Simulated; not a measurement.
# B2Hg3Cl8S2, PBE: a self-consistent calculation at fixed positions

Program: an electronic-structure code (development build), plane waves with its own PAW datasets. The cell is a known structure type with other elements put in, then strained and with its atoms displaced. It was generated, and needn't be a real material.

## Input

Lengths are in Å, energies in eV and positions fractional. Keys for the starting density, mixing and convergence are left out.

```yaml
crystal:
  lattice:
    - [0.076842, 6.922752, 0.118442]
    - [6.0641, -3.394051, -0.089957]
    - [3.956474, -0.089571, -7.687415]
  atoms:
    - { symbol: B, position: [0.11695, 0.256941, 0.583684] }
    - { symbol: B, position: [0.864264, 0.750513, 0.411892] }
    - { symbol: Hg, position: [0.506444, 0.509774, 0.991207] }
    - { symbol: Hg, position: [0.994106, 0.503961, 0.997548] }
    - { symbol: Hg, position: [0.489597, 0.981657, 0.000599] }
    - { symbol: Cl, position: [0.749018, 0.987769, 0.501856] }
    - { symbol: Cl, position: [0.228016, 0.976546, 0.523855] }
    - { symbol: Cl, position: [0.454892, 0.363679, 0.704525] }
    - { symbol: Cl, position: [0.089814, 0.622019, 0.277174] }
    - { symbol: Cl, position: [0.534706, 0.610109, 0.290913] }
    - { symbol: Cl, position: [0.934707, 0.385621, 0.696496] }
    - { symbol: Cl, position: [0.962962, 0.908864, 0.865519] }
    - { symbol: Cl, position: [0.061041, 0.102717, 0.152387] }
    - { symbol: S, position: [0.622557, 0.262993, 0.129337] }
    - { symbol: S, position: [0.375036, 0.755474, 0.876021] }
kpoints:
  mp_grid: { grid: [3, 4, 3], shift: [0.0, 0.5, 0.0] }
magnetization:
  spin_polarized: false
scf:
  occupations: { method: fermi_dirac }
  lower_state_search: "off"
hamiltonian:
  pseudopotentials: { kind: paw }
  xc: pbe
basis:
  ecutwfc: 420
```

## Result

- Free energy: -52187.1248 eV per cell, -3479.1417 eV per atom (its zero depends on the PAW datasets)
- Energy extrapolated to zero smearing: -52187.0438 eV per cell
- Valence electrons: 134
- k-points at the start of the run: 18
- Spin: not polarised

Electrons near each atom are the smooth valence density's integral over a sphere (radii in Å: B 1.15, Hg 1.40, Cl 1.28, S 1.32). The spheres may overlap, only waves up to 11 Å⁻¹ are summed, and the values aren't ionic charges.

| Atom | Electrons |
|---|---|
| B 1 | 1.84 |
| B 2 | 1.83 |
| Hg 3 | 19.01 |
| Hg 4 | 18.80 |
| Hg 5 | 18.84 |
| Cl 6 | 6.02 |
| Cl 7 | 6.01 |
| Cl 8 | 6.09 |
| Cl 9 | 6.10 |
| Cl 10 | 6.10 |
| Cl 11 | 6.08 |
| Cl 12 | 6.17 |
| Cl 13 | 6.15 |
| S 14 | 5.71 |
| S 15 | 5.95 |

Long-wave Fourier components of the smooth valence density, as its integral over the cell times exp(-iG·r), in electrons:

| h k l | d, Å | Re | Im |
|---|---|---|---|
| 0 0 1 | 7.664 | 46.7 | 1.28 |
| 1 0 0 | 5.925 | -10.2 | -1.62 |
| 0 1 1 | 5.884 | -13.3 | 3.85 |
| 1 -1 0 | 5.737 | -10.3 | -0.40 |
| 0 1 0 | 5.409 | -13.1 | 3.90 |
| 1 -1 -1 | 5.349 | -17.0 | -0.85 |
| 1 0 1 | 5.296 | -15.7 | -0.79 |
| 1 0 -1 | 4.250 | -17.1 | -0.26 |
| 0 1 2 | 4.165 | -18.1 | 2.81 |
| 1 -1 1 | 4.087 | -15.2 | -0.69 |
| 0 0 2 | 3.832 | 36.3 | -0.71 |
| 0 1 -1 | 3.688 | -19.4 | 2.41 |
| 1 -1 -2 | 3.687 | -11.3 | -1.87 |
| 1 0 2 | 3.607 | -13.8 | -0.18 |

This state isn't known to be the ground state.
